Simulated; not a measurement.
# Pd3Lu, a composed functional: a self-consistent calculation at fixed positions

Program: an electronic-structure code (development build), plane waves with its own PAW datasets. The cell is a crystal's, with a point defect. It was generated, and needn't be a real material.

## Input

Lengths are in Å, energies in eV and positions fractional. Keys for the starting density, mixing and convergence are left out.

```yaml
crystal:
  lattice:
    - [4.132372, 0.019409, 0.000545]
    - [0.019409, 4.192486, 0.007297]
    - [0.000545, 0.007297, 4.146303]
  atoms:
    - { symbol: Pd, position: [0.982629, 0.490845, 0.468458] }
    - { symbol: Lu, position: [0.494278, 0.003396, 0.518317] }
    - { symbol: Pd, position: [0.496254, 0.488168, 0.999022] }
    - { symbol: Pd, position: [0.998478, 0.999089, 0.99538] }
kpoints:
  mp_grid: { grid: [4, 4, 4], shift: [0.0, 0.0, 0.0] }
magnetization:
  spin_polarized: false
scf:
  occupations: { method: fermi_dirac }
  lower_state_search: "off"
hamiltonian:
  pseudopotentials: { kind: paw }
  xc:
    exchange: { pbe: { weight: 1.0, kappa: 0.628, mu: 0.1141 } }
    correlation: { pbe: { weight: 1.0, beta: 0.0766 } }
basis:
  ecutwfc: 420
```

## Result

- Free energy: -35236.8388 eV per cell, -8809.2097 eV per atom (its zero depends on the PAW datasets)
- Energy extrapolated to zero smearing: -35236.8147 eV per cell
- Valence electrons: 79
- k-points at the start of the run: 36
- Spin: not polarised

Electrons near each atom are the smooth valence density's integral over a sphere (radii in Å: Pd 1.40, Lu 1.40). The spheres may overlap, only waves up to 11 Å⁻¹ are summed, and the values aren't ionic charges.

| Atom | Electrons |
|---|---|
| Pd 1 | 17.23 |
| Lu 2 | 22.93 |
| Pd 3 | 17.24 |
| Pd 4 | 17.24 |

Long-wave Fourier components of the smooth valence density, as its integral over the cell times exp(-iG·r), in electrons:

| h k l | d, Å | Re | Im |
|---|---|---|---|
| 0 1 0 | 4.192 | 5.88 | -2.24 |
| 0 0 1 | 4.146 | -5.41 | 0.03 |
| 1 0 0 | 4.132 | -5.88 | 0.63 |
| 1 1 0 | 2.957 | -5.42 | -0.85 |
| 0 1 1 | 2.953 | -5.70 | 4.70 |
| 0 1 -1 | 2.943 | -5.53 | -4.24 |
| 1 -1 0 | 2.929 | -5.48 | -2.10 |
| 1 0 1 | 2.927 | 5.99 | -4.69 |
| 1 0 -1 | 2.926 | 5.36 | 3.13 |
| 1 1 1 | 2.410 | 42.2 | 3.27 |
| 1 1 -1 | 2.404 | 42.7 | 2.35 |
| 1 -1 -1 | 2.395 | 42.4 | 0.39 |
| 1 -1 1 | 2.390 | 42.3 | 1.34 |
| 0 2 0 | 2.096 | 36.7 | 1.61 |

This state isn't known to be the ground state.
